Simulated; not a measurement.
# Bi6Se6, PBE: a self-consistent calculation at fixed positions

Program: an electronic-structure code (development build), plane waves with its own PAW datasets. The cell is a known structure type with other elements put in, then strained and with its atoms displaced. It was generated, and needn't be a real material.

## Input

Lengths are in Å, energies in eV and positions fractional. Keys for the starting density, mixing and convergence are left out.

```yaml
crystal:
  lattice:
    - [2.154257, 3.734118, 6.0e-05]
    - [-2.163252, 3.739311, -0.002462]
    - [0.008196, -0.004508, 14.046612]
  atoms:
    - { symbol: Bi, position: [0.3533, 0.358834, 0.74578] }
    - { symbol: Bi, position: [0.605997, 0.607909, 0.24764] }
    - { symbol: Se, position: [0.061607, 0.908784, 0.129956] }
    - { symbol: Se, position: [0.02721, 0.984228, 0.622397] }
    - { symbol: Se, position: [0.065423, 0.95818, 0.401331] }
    - { symbol: Se, position: [0.999849, 0.049617, 0.908392] }
    - { symbol: Se, position: [0.332279, 0.289701, 0.245309] }
    - { symbol: Se, position: [0.694245, 0.633907, 0.731494] }
    - { symbol: Bi, position: [0.285916, 0.34006, 0.022069] }
    - { symbol: Bi, position: [0.673204, 0.675233, 0.523457] }
    - { symbol: Bi, position: [0.387971, 0.330646, 0.466972] }
    - { symbol: Bi, position: [0.667837, 0.672821, 0.951939] }
kpoints:
  mp_grid: { grid: [5, 5, 2], shift: [0.5, 0.5, 0.5] }
magnetization:
  spin_polarized: false
scf:
  occupations: { method: fermi_dirac }
  lower_state_search: "off"
hamiltonian:
  pseudopotentials: { kind: paw }
  xc: pbe
basis:
  ecutwfc: 420
```

## Result

- Free energy: -107172.2888 eV per cell, -8931.0241 eV per atom (its zero depends on the PAW datasets)
- Energy extrapolated to zero smearing: -107172.2051 eV per cell
- Valence electrons: 186
- k-points at the start of the run: 25
- Spin: not polarised

Electrons near each atom are the smooth valence density's integral over a sphere (radii in Å: Bi 1.40, Se 1.40). The spheres may overlap, only waves up to 11 Å⁻¹ are summed, and the values aren't ionic charges.

| Atom | Electrons |
|---|---|
| Bi 1 | 13.16 |
| Bi 2 | 13.27 |
| Se 3 | 15.26 |
| Se 4 | 15.21 |
| Se 5 | 15.39 |
| Se 6 | 15.52 |
| Se 7 | 15.66 |
| Se 8 | 15.57 |
| Bi 9 | 13.32 |
| Bi 10 | 13.33 |
| Bi 11 | 13.43 |
| Bi 12 | 13.44 |

Long-wave Fourier components of the smooth valence density, as its integral over the cell times exp(-iG·r), in electrons:

| h k l | d, Å | Re | Im |
|---|---|---|---|
| 0 0 1 | 14.047 | -1.99 | 0.25 |
| 0 0 2 | 7.023 | 2.95 | -2.10 |
| 0 0 3 | 4.682 | 2.15 | 5.12 |
| 0 1 0 | 3.742 | 2.72 | 3.66 |
| 1 1 0 | 3.737 | 13.9 | -6.15 |
| 1 0 0 | 3.735 | 4.70 | -11.2 |
| 0 1 -1 | 3.617 | 5.06 | 0.18 |
| 0 1 1 | 3.615 | -7.37 | -6.82 |
| 1 1 -1 | 3.612 | -14.6 | 2.45 |
| 1 1 1 | 3.611 | 6.02 | -4.01 |
| 1 0 1 | 3.610 | -14.1 | 0.99 |
| 1 0 -1 | 3.609 | 24.8 | -6.12 |
| 0 0 4 | 3.512 | 24.5 | 30.5 |
| 0 1 -2 | 3.305 | 7.16 | 2.74 |

This state isn't known to be the ground state.
